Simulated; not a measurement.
# Ge3Pd2Mn3, a composed functional: a self-consistent calculation at fixed positions

Program: an electronic-structure code (development build), plane waves with its own PAW datasets. The cell is a crystal's, with a point defect. It was generated, and needn't be a real material.

## Input

Lengths are in Å, energies in eV and positions fractional. Keys for the starting density, mixing and convergence are left out.

```yaml
crystal:
  lattice:
    - [3.258271, 5.530358, -0.067034]
    - [-3.262554, 5.53283, 0.073739]
    - [-0.075847, 0.002086, 3.537732]
  atoms:
    - { symbol: Ge, position: [0.334634, 0.316619, 0.007538] }
    - { symbol: Ge, position: [0.629753, 0.652924, 0.003484] }
    - { symbol: Ge, position: [0.988426, 0.957525, 0.495868] }
    - { symbol: Pd, position: [0.733333, 0.023405, 0.983314] }
    - { symbol: Pd, position: [0.01055, 0.260833, 0.017924] }
    - { symbol: Mn, position: [0.569257, 0.412123, 0.507515] }
    - { symbol: Mn, position: [0.404896, 0.014297, 0.492627] }
    - { symbol: Mn, position: [0.994672, 0.582785, 0.483829] }
kpoints:
  mp_grid: { grid: [3, 3, 5], shift: [0.0, 0.5, 0.0] }
magnetization:
  spin_polarized: false
scf:
  occupations: { method: cold, width: 0.011 }
  lower_state_search: "off"
hamiltonian:
  pseudopotentials: { kind: paw }
  xc: { exchange: r2scan, correlation: pbesol }
basis:
  ecutwfc: 500
```

## Result

- Free energy: -38631.0218 eV per cell, -4828.8777 eV per atom (its zero depends on the PAW datasets)
- Energy extrapolated to zero smearing: -38631.0218 eV per cell
- Valence electrons: 123
- k-points at the start of the run: 23
- Spin: not polarised

Electrons near each atom are the smooth valence density's integral over a sphere (radii in Å: Ge 1.40, Pd 1.40, Mn 1.40). The spheres may overlap, only waves up to 11 Å⁻¹ are summed, and the values aren't ionic charges.

| Atom | Electrons |
|---|---|
| Ge 1 | 13.52 |
| Ge 2 | 13.07 |
| Ge 3 | 13.31 |
| Pd 4 | 17.72 |
| Pd 5 | 17.58 |
| Mn 6 | 14.40 |
| Mn 7 | 14.34 |
| Mn 8 | 14.32 |

Long-wave Fourier components of the smooth valence density, as its integral over the cell times exp(-iG·r), in electrons:

| h k l | d, Å | Re | Im |
|---|---|---|---|
| 0 1 0 | 5.617 | 4.67 | -17.5 |
| 1 0 0 | 5.613 | 1.88 | 12.4 |
| 1 1 0 | 5.532 | -9.62 | 3.51 |
| 0 0 1 | 3.535 | 2.44 | -2.28 |
| 1 -1 0 | 3.258 | 15.1 | 0.99 |
| 1 2 0 | 3.210 | 4.92 | 6.06 |
| 2 1 0 | 3.208 | -2.13 | 15.2 |
| 0 1 1 | 3.044 | -1.18 | -14.2 |
| 1 0 -1 | 3.042 | -1.12 | 12.4 |
| 1 1 1 | 2.980 | -11.9 | -3.56 |
| 1 1 -1 | 2.977 | -7.75 | -7.88 |
| 1 0 1 | 2.943 | -5.11 | 7.32 |
| 0 1 -1 | 2.942 | -0.11 | -16.6 |
| 0 2 0 | 2.808 | 17.4 | -0.32 |

This state isn't known to be the ground state.
